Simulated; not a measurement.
# Zr3In, revPBE: a self-consistent calculation at fixed positions

Program: an electronic-structure code (development build), plane waves with its own PAW datasets. The cell is disordered. It was generated, and needn't be a real material.

## Input

Lengths are in Å, energies in eV and positions fractional. Keys for the starting density, mixing and convergence are left out.

```yaml
crystal:
  lattice:
    - [4.844191, 3.007095, 1.039946]
    - [-0.992934, 4.691441, 0.503575]
    - [-0.067603, 0.453837, 4.012903]
  atoms:
    - { symbol: Zr, position: [0.443678, 0.552535, 0.539922] }
    - { symbol: Zr, position: [0.207832, 0.055732, 0.985009] }
    - { symbol: Zr, position: [0.760716, 0.938268, 0.864642] }
    - { symbol: In, position: [0.989584, 0.509407, 0.4096] }
kpoints:
  mp_grid: { grid: [4, 4, 5], shift: [0.0, 0.0, 0.0] }
magnetization:
  spin_polarized: false
scf:
  occupations: { method: fermi_dirac }
  lower_state_search: "off"
hamiltonian:
  pseudopotentials: { kind: paw }
  xc: revpbe
basis:
  ecutwfc: 420
```

## Result

- Free energy: -18168.5591 eV per cell, -4542.1398 eV per atom (its zero depends on the PAW datasets)
- Energy extrapolated to zero smearing: -18168.4717 eV per cell
- Valence electrons: 49
- k-points at the start of the run: 42
- Spin: not polarised

Electrons near each atom are the smooth valence density's integral over a sphere (radii in Å: Zr 1.40, In 1.40). The spheres may overlap, only waves up to 11 Å⁻¹ are summed, and the values aren't ionic charges.

| Atom | Electrons |
|---|---|
| Zr 1 | 9.95 |
| Zr 2 | 10.07 |
| Zr 3 | 9.98 |
| In 4 | 11.76 |

Long-wave Fourier components of the smooth valence density, as its integral over the cell times exp(-iG·r), in electrons:

| h k l | d, Å | Re | Im |
|---|---|---|---|
| 1 0 0 | 5.356 | 4.98 | -2.26 |
| 0 1 0 | 4.462 | -2.13 | 3.64 |
| 1 1 0 | 4.137 | -4.83 | -0.30 |
| 0 0 1 | 3.892 | -2.50 | 3.41 |
| 1 0 1 | 3.420 | -2.46 | -5.85 |
| 1 1 1 | 3.304 | -5.41 | 1.90 |
| 0 1 1 | 3.182 | 20.2 | 4.79 |
| 1 -1 0 | 2.991 | 2.97 | 3.17 |
| 1 0 -1 | 2.933 | 3.64 | 4.69 |
| 0 1 -1 | 2.735 | 20.2 | -9.07 |
| 2 1 0 | 2.708 | -21.6 | -4.60 |
| 2 0 0 | 2.678 | 1.25 | 2.29 |
| 2 1 1 | 2.547 | 3.17 | -1.04 |
| 1 1 -1 | 2.522 | 2.46 | -5.25 |

This state isn't known to be the ground state.
